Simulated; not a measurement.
# O7Te2S2, r2SCAN: a self-consistent calculation at fixed positions

Program: an electronic-structure code (development build), plane waves with its own PAW datasets. The cell is a crystal's, with a point defect. It was generated, and needn't be a real material.

## Input

Lengths are in Å, energies in eV and positions fractional. Keys for the starting density, mixing and convergence are left out.

```yaml
crystal:
  lattice:
    - [4.24451, 0.056554, -0.113793]
    - [0.006078, 6.766322, -0.190146]
    - [-2.283608, -3.595077, 6.277439]
  atoms:
    - { symbol: O, position: [0.368467, 0.791783, 0.22756] }
    - { symbol: Te, position: [0.361147, 0.096746, 0.229528] }
    - { symbol: O, position: [0.750155, 0.056245, 0.07852] }
    - { symbol: O, position: [0.337514, 0.433248, 0.242525] }
    - { symbol: O, position: [0.762513, 0.78654, 0.488867] }
    - { symbol: S, position: [0.92624, 0.354903, 0.752802] }
    - { symbol: Te, position: [0.627003, 0.899166, 0.800425] }
    - { symbol: O, position: [0.100185, 0.968292, 0.914838] }
    - { symbol: O, position: [0.6494, 0.564392, 0.779819] }
    - { symbol: O, position: [0.650735, 0.196096, 0.769676] }
    - { symbol: S, position: [0.619389, 0.626506, 0.251823] }
kpoints:
  mp_grid: { grid: [5, 3, 3], shift: [0.0, 0.5, 0.5] }
magnetization:
  spin_polarized: false
scf:
  occupations: { method: fermi_dirac }
  lower_state_search: "off"
hamiltonian:
  pseudopotentials: { kind: paw }
  xc: r2scan
basis:
  ecutwfc: 500
```

## Result

- Free energy: -19768.7439 eV per cell, -1797.1585 eV per atom (its zero depends on the PAW datasets)
- Energy extrapolated to zero smearing: -19768.7369 eV per cell
- Valence electrons: 86
- k-points at the start of the run: 23
- Spin: not polarised

Electrons near each atom are the smooth valence density's integral over a sphere (radii in Å: O 0.95, Te 1.40, S 1.32). The spheres may overlap, only waves up to 11 Å⁻¹ are summed, and the values aren't ionic charges.

| Atom | Electrons |
|---|---|
| O 1 | 5.90 |
| Te 2 | 13.96 |
| O 3 | 5.93 |
| O 4 | 5.67 |
| O 5 | 5.99 |
| S 6 | 5.65 |
| Te 7 | 14.92 |
| O 8 | 5.88 |
| O 9 | 5.62 |
| O 10 | 5.73 |
| S 11 | 7.51 |

Long-wave Fourier components of the smooth valence density, as its integral over the cell times exp(-iG·r), in electrons:

| h k l | d, Å | Re | Im |
|---|---|---|---|
| 0 0 1 | 6.112 | 12.9 | -0.66 |
| 0 1 -1 | 6.063 | 15.0 | -4.87 |
| 0 1 0 | 5.775 | 20.3 | 4.47 |
| 1 0 -1 | 4.072 | 25.8 | -8.79 |
| 1 0 0 | 3.943 | -21.7 | 10.5 |
| 1 1 -1 | 3.611 | 5.80 | -1.78 |
| 0 1 -2 | 3.581 | 7.14 | 3.32 |
| 1 -1 0 | 3.572 | 3.46 | 4.27 |
| 0 1 1 | 3.404 | 6.75 | -3.51 |
| 0 2 -1 | 3.379 | 26.5 | -1.83 |
| 1 1 -2 | 3.216 | 5.70 | 10.2 |
| 1 -1 -1 | 3.103 | 3.45 | 5.04 |
| 1 -1 1 | 3.066 | -11.1 | -1.54 |
| 0 0 2 | 3.056 | -29.1 | 5.02 |

This state isn't known to be the ground state.
